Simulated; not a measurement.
# Sb2O8K6, PBE: a self-consistent calculation at fixed positions

Program: an electronic-structure code (development build), plane waves with its own PAW datasets. The cell is a slab in vacuum. It was generated, and needn't be a real material.

## Input

Lengths are in Å, energies in eV and positions fractional. Keys for the starting density, mixing and convergence are left out.

```yaml
crystal:
  lattice:
    - [5.422672, 0.0, 0.0]
    - [-1.943949, 5.508835, 0.0]
    - [0.0, 0.0, 22.45340481]
  atoms:
    - { symbol: Sb, position: [0.234161, 0.468677, 0.5312339] }
    - { symbol: Sb, position: [0.769306, 0.479632, 0.61427572] }
    - { symbol: O, position: [0.53713, 0.284676, 0.38311247] }
    - { symbol: O, position: [0.938018, 0.699414, 0.38761819] }
    - { symbol: O, position: [0.489007, 0.723697, 0.47454616] }
    - { symbol: O, position: [0.065521, 0.254953, 0.48431892] }
    - { symbol: O, position: [0.944941, 0.271723, 0.6030139] }
    - { symbol: O, position: [0.495392, 0.667232, 0.61688753] }
    - { symbol: O, position: [0.003142, 0.694449, 0.54610079] }
    - { symbol: O, position: [0.49947, 0.291788, 0.5459877] }
    - { symbol: K, position: [0.258041, 0.480048, 0.39034472] }
    - { symbol: K, position: [0.729245, 0.495387, 0.46907424] }
    - { symbol: K, position: [0.238829, 0.954551, 0.61497068] }
    - { symbol: K, position: [0.730193, 0.964612, 0.53567569] }
    - { symbol: K, position: [0.259064, 0.001564, 0.46691399] }
    - { symbol: K, position: [0.756078, 0.003431, 0.39606906] }
kpoints:
  mp_grid: { grid: [4, 3, 1], shift: [0.5, 0.0, 0.0] }
magnetization:
  spin_polarized: false
scf:
  occupations: { method: fermi_dirac }
hamiltonian:
  pseudopotentials: { kind: paw }
  xc: pbe
basis:
  ecutwfc: 420
```

## Result

- Free energy: -26724.3978 eV per cell, -1670.2749 eV per atom (its zero depends on the PAW datasets)
- Energy extrapolated to zero smearing: -26724.2369 eV per cell
- Valence electrons: 132
- k-points at the start of the run: 6
- Spin: not polarised

Electrons near each atom are the smooth valence density's integral over a sphere (radii in Å: Sb 1.40, O 0.95, K 1.40). The spheres may overlap, only waves up to 11 Å⁻¹ are summed, and the values aren't ionic charges.

| Atom | Electrons |
|---|---|
| Sb 1 | 14.19 |
| Sb 2 | 13.69 |
| O 3 | 5.46 |
| O 4 | 5.43 |
| O 5 | 5.77 |
| O 6 | 6.03 |
| O 7 | 5.81 |
| O 8 | 5.56 |
| O 9 | 5.74 |
| O 10 | 5.75 |
| K 11 | 8.10 |
| K 12 | 8.45 |
| K 13 | 8.03 |
| K 14 | 8.32 |
| K 15 | 8.22 |
| K 16 | 8.03 |

Long-wave Fourier components of the smooth valence density, as its integral over the cell times exp(-iG·r), in electrons:

| h k l | d, Å | Re | Im |
|---|---|---|---|
| 0 0 1 | 22.453 | -114 | 7.43 |
| 0 0 2 | 11.227 | 68.4 | -11.7 |
| 0 0 3 | 7.484 | -18.0 | 11.5 |
| 0 0 4 | 5.613 | -15.6 | -8.34 |
| 0 1 0 | 5.509 | -21.3 | -2.58 |
| 0 1 1 | 5.350 | 17.1 | -2.73 |
| 0 1 -1 | 5.350 | 18.6 | 7.72 |
| 1 0 0 | 5.114 | -0.35 | 2.52 |
| 1 0 1 | 4.986 | -1.55 | 1.35 |
| 1 0 -1 | 4.986 | 1.91 | -2.08 |
| 0 1 2 | 4.946 | -8.95 | 6.30 |
| 0 1 -2 | 4.946 | -9.74 | -10.7 |
| 1 0 2 | 4.654 | 2.38 | -7.93 |
| 1 0 -2 | 4.654 | -2.15 | -1.85 |

This state isn't known to be the ground state.
